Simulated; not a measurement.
# Ce4S4, r2SCAN: a self-consistent calculation at fixed positions

Program: an electronic-structure code (development build), plane waves with its own PAW datasets. The cell is strained, with displaced atoms. It was generated, and needn't be a real material.

## Input

Lengths are in Å, energies in eV and positions fractional. Keys for the starting density, mixing and convergence are left out.

```yaml
crystal:
  lattice:
    - [-3.026637, 6.071899, 2.96595]
    - [2.891773, -3.05183, 5.828798]
    - [2.768126, 2.910991, -0.008596]
  atoms:
    - { symbol: Ce, position: [0.00905, 0.993945, 0.002597] }
    - { symbol: Ce, position: [0.007268, 0.506489, 0.491913] }
    - { symbol: Ce, position: [0.488456, 0.748358, 0.769439] }
    - { symbol: Ce, position: [0.505264, 0.240206, 0.240643] }
    - { symbol: S, position: [0.246578, 0.367558, 0.876247] }
    - { symbol: S, position: [0.243464, 0.875306, 0.373866] }
    - { symbol: S, position: [0.750173, 0.122878, 0.620397] }
    - { symbol: S, position: [0.758301, 0.624786, 0.118761] }
kpoints:
  mp_grid: { grid: [3, 3, 5], shift: [0.0, 0.5, 0.5] }
magnetization:
  spin_polarized: false
scf:
  occupations: { method: methfessel_paxton, width: 0.0462 }
  lower_state_search: standard
hamiltonian:
  pseudopotentials: { kind: paw }
  xc: r2scan
basis:
  ecutwfc: 500
```

## Result

- Free energy: -29999.4076 eV per cell, -3749.9260 eV per atom (its zero depends on the PAW datasets)
- Energy extrapolated to zero smearing: -29999.4079 eV per cell
- Valence electrons: 72
- k-points at the start of the run: 23
- Spin: not polarised

Electrons near each atom are the smooth valence density's integral over a sphere (radii in Å: Ce 1.40, S 1.32). The spheres may overlap, only waves up to 11 Å⁻¹ are summed, and the values aren't ionic charges.

| Atom | Electrons |
|---|---|
| Ce 1 | 9.31 |
| Ce 2 | 9.30 |
| Ce 3 | 9.29 |
| Ce 4 | 9.29 |
| S 5 | 5.44 |
| S 6 | 5.51 |
| S 7 | 5.44 |
| S 8 | 5.43 |

Long-wave Fourier components of the smooth valence density, as the integral over the cell of the density times exp(-iG·r), in electrons:

| h k l | d, Å | Re | Im |
|---|---|---|---|
| 0 1 0 | 7.056 | 0.74 | 0.67 |
| 1 0 0 | 6.911 | 0.61 | -1.41 |
| 1 -1 0 | 5.476 | -1.32 | -1.12 |
| 1 1 0 | 4.532 | 0.17 | 0.66 |
| 1 0 1 | 3.892 | -0.48 | -0.72 |
| 0 0 1 | 3.815 | 1.25 | -0.48 |
| 0 2 0 | 3.528 | -0.18 | -0.91 |
| 1 -1 1 | 3.524 | -0.07 | 0.17 |
| 2 0 0 | 3.456 | 9.24 | -0.78 |
| 1 -2 0 | 3.412 | 9.06 | -0.76 |
| 0 1 1 | 3.397 | -0.03 | 0.15 |
| 2 -1 0 | 3.362 | 1.41 | -0.99 |
| 0 1 -1 | 3.317 | 8.76 | 0.55 |
| 1 1 1 | 3.303 | 8.75 | -0.55 |

This state isn't known to be the ground state. Spin polarisation was switched off, and a magnetic state may lie much lower.
